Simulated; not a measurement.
# S4Hg2CrTa, PBE: a self-consistent calculation at fixed positions

Program: an electronic-structure code (development build), plane waves with its own PAW datasets. The cell is a crystal's, with a point defect. It was generated, and needn't be a real material.

## Input

Lengths are in Å, energies in eV and positions fractional. Keys for the starting density, mixing and convergence are left out.

```yaml
crystal:
  lattice:
    - [-3.74709, 3.732402, 3.69955]
    - [3.741733, -3.710356, 3.672147]
    - [3.726342, 3.689608, -3.677504]
  atoms:
    - { symbol: S, position: [0.37455, 0.359375, 0.357831], spin: 0.0 }
    - { symbol: S, position: [0.653557, 0.961368, 0.977465], spin: 0.0 }
    - { symbol: S, position: [0.031884, 0.016937, 0.663026], spin: 0.0 }
    - { symbol: S, position: [0.008347, 0.635169, 0.984662], spin: 0.0 }
    - { symbol: Hg, position: [0.999281, 0.496807, 0.463366], spin: 0.0 }
    - { symbol: Hg, position: [0.513656, 0.995211, 0.478361], spin: 0.0 }
    - { symbol: Cr, position: [0.492963, 0.50854, 0.998081], spin: 3.0 }
    - { symbol: Ta, position: [0.99864, 0.999364, 0.970919], spin: 0.0 }
kpoints:
  mp_grid: { grid: [4, 4, 4], shift: [0.0, 0.5, 0.5] }
magnetization:
  spin_polarized: true
scf:
  occupations: { method: fermi_dirac }
hamiltonian:
  pseudopotentials: { kind: paw }
  xc: pbe
total_charge: 2
basis:
  ecutwfc: 420
```

## Result

- Free energy: -44559.4287 eV per cell, -5569.9286 eV per atom (its zero depends on the PAW datasets)
- Energy extrapolated to zero smearing: -44559.3430 eV per cell
- Valence electrons: 89
- k-points at the start of the run: 32
- Spin: collinear
- Total spin moment of the cell: about 4.1 μB

Electrons near each atom are the smooth valence density's integral over a sphere (radii in Å: S 1.32, Hg 1.40, Cr 1.40, Ta 1.40). The spheres may overlap, only waves up to 11 Å⁻¹ are summed, and the values aren't ionic charges. The spin moments are the program's own, from other spheres that don't overlap.

| Atom | Electrons | Spin moment, μB |
|---|---|---|
| S 1 | 5.08 | -0.06 |
| S 2 | 5.32 | -0.04 |
| S 3 | 5.44 | -0.02 |
| S 4 | 5.08 | -0.06 |
| Hg 5 | 18.21 | 0.01 |
| Hg 6 | 18.21 | 0.01 |
| Cr 7 | 12.40 | 3.84 |
| Ta 8 | 11.55 | 0.02 |

Long-wave Fourier components of the smooth valence density, as its integral over the cell times exp(-iG·r), in electrons:

| h k l | d, Å | Re | Im |
|---|---|---|---|
| 1 -1 0 | 5.279 | -7.49 | 3.57 |
| 1 0 -1 | 5.250 | 1.95 | -2.48 |
| 0 0 1 | 5.250 | -7.55 | -2.72 |
| 1 0 0 | 5.246 | 1.48 | 0.44 |
| 0 1 0 | 5.242 | 1.26 | 1.37 |
| 0 1 -1 | 5.215 | 1.44 | -2.22 |
| 1 -1 -1 | 3.734 | 39.0 | -6.41 |
| 1 -1 1 | 3.711 | 39.0 | 6.99 |
| 1 1 -1 | 3.686 | 37.1 | -6.38 |
| 2 -1 -1 | 3.049 | -5.79 | -7.08 |
| 2 -1 0 | 3.042 | -5.88 | -10.1 |
| 1 -2 0 | 3.040 | -1.80 | 7.50 |
| 0 1 1 | 3.035 | -4.19 | 10.5 |
| 1 0 -2 | 3.032 | -4.22 | 3.00 |

This state isn't known to be the ground state.
